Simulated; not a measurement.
# Be8Ta4, r2SCAN: a self-consistent calculation at fixed positions

Program: an electronic-structure code (development build), plane waves with its own PAW datasets. The cell is a known structure type with other elements put in, at an estimated volume. It was generated, and needn't be a real material.

## Input

Lengths are in Å, energies in eV and positions fractional. Keys for the starting density, mixing and convergence are left out.

```yaml
crystal:
  lattice:
    - [4.54161, 0.0, 0.0]
    - [-2.270805, 3.933154, 0.0]
    - [0.0, 0.0, 7.434407]
  atoms:
    - { symbol: Be, position: [0.833, 0.666, 0.25] }
    - { symbol: Be, position: [0.167, 0.833, 0.75] }
    - { symbol: Be, position: [0.334, 0.167, 0.25] }
    - { symbol: Be, position: [0.167, 0.334, 0.75] }
    - { symbol: Be, position: [0.833, 0.167, 0.25] }
    - { symbol: Be, position: [0.666, 0.833, 0.75] }
    - { symbol: Ta, position: [0.3333, 0.6667, 0.063] }
    - { symbol: Ta, position: [0.6666, 0.3333, 0.563] }
    - { symbol: Ta, position: [0.3333, 0.6667, 0.437] }
    - { symbol: Ta, position: [0.6667, 0.3334, 0.937] }
    - { symbol: Be, position: [0.0, 0.0, 0.0] }
    - { symbol: Be, position: [0.0, 0.0, 0.5] }
kpoints:
  mp_grid: { grid: [5, 5, 3], shift: [0.0, 0.0, 0.0] }
magnetization:
  spin_polarized: false
scf:
  occupations: { method: fermi_dirac }
  lower_state_search: "off"
hamiltonian:
  pseudopotentials: { kind: paw }
  xc: r2scan
basis:
  ecutwfc: 500
```

## Result

- Free energy: -40526.5236 eV per cell, -3377.2103 eV per atom (its zero depends on the PAW datasets)
- Energy extrapolated to zero smearing: -40526.4067 eV per cell
- Valence electrons: 68
- k-points at the start of the run: 24
- Spin: not polarised

Electrons near each atom are the smooth valence density's integral over a sphere (radii in Å: Be 1.31, Ta 1.40). The spheres may overlap, only waves up to 11 Å⁻¹ are summed, and the values aren't ionic charges.

| Atom | Electrons |
|---|---|
| Be 1 | 2.35 |
| Be 2 | 2.35 |
| Be 3 | 2.35 |
| Be 4 | 2.35 |
| Be 5 | 2.35 |
| Be 6 | 2.35 |
| Ta 7 | 11.46 |
| Ta 8 | 11.46 |
| Ta 9 | 11.46 |
| Ta 10 | 11.46 |
| Be 11 | 2.35 |
| Be 12 | 2.35 |

Long-wave Fourier components of the smooth valence density, as its integral over the cell times exp(-iG·r), in electrons:

| h k l | d, Å | Re | Im |
|---|---|---|---|
| 1 0 0 | 3.933 | -14.1 | 0.00 |
| 0 1 0 | 3.933 | -14.1 | 0.00 |
| 1 -1 0 | 3.933 | -14.1 | -0.01 |
| 0 0 2 | 3.717 | 19.2 | 0.00 |
| 1 0 1 | 3.477 | -8.80 | 0.00 |
| 1 0 -1 | 3.477 | 8.81 | 0.00 |
| 0 1 1 | 3.477 | 8.80 | 0.00 |
| 0 1 -1 | 3.477 | -8.81 | 0.00 |
| 1 -1 1 | 3.477 | 8.80 | 0.00 |
| 1 -1 -1 | 3.477 | -8.80 | 0.00 |
| 0 1 2 | 2.702 | -7.52 | 0.00 |
| 0 1 -2 | 2.702 | -7.51 | 0.00 |
| 1 0 2 | 2.702 | -7.52 | 0.00 |
| 1 0 -2 | 2.702 | -7.51 | 0.00 |

This state isn't known to be the ground state.
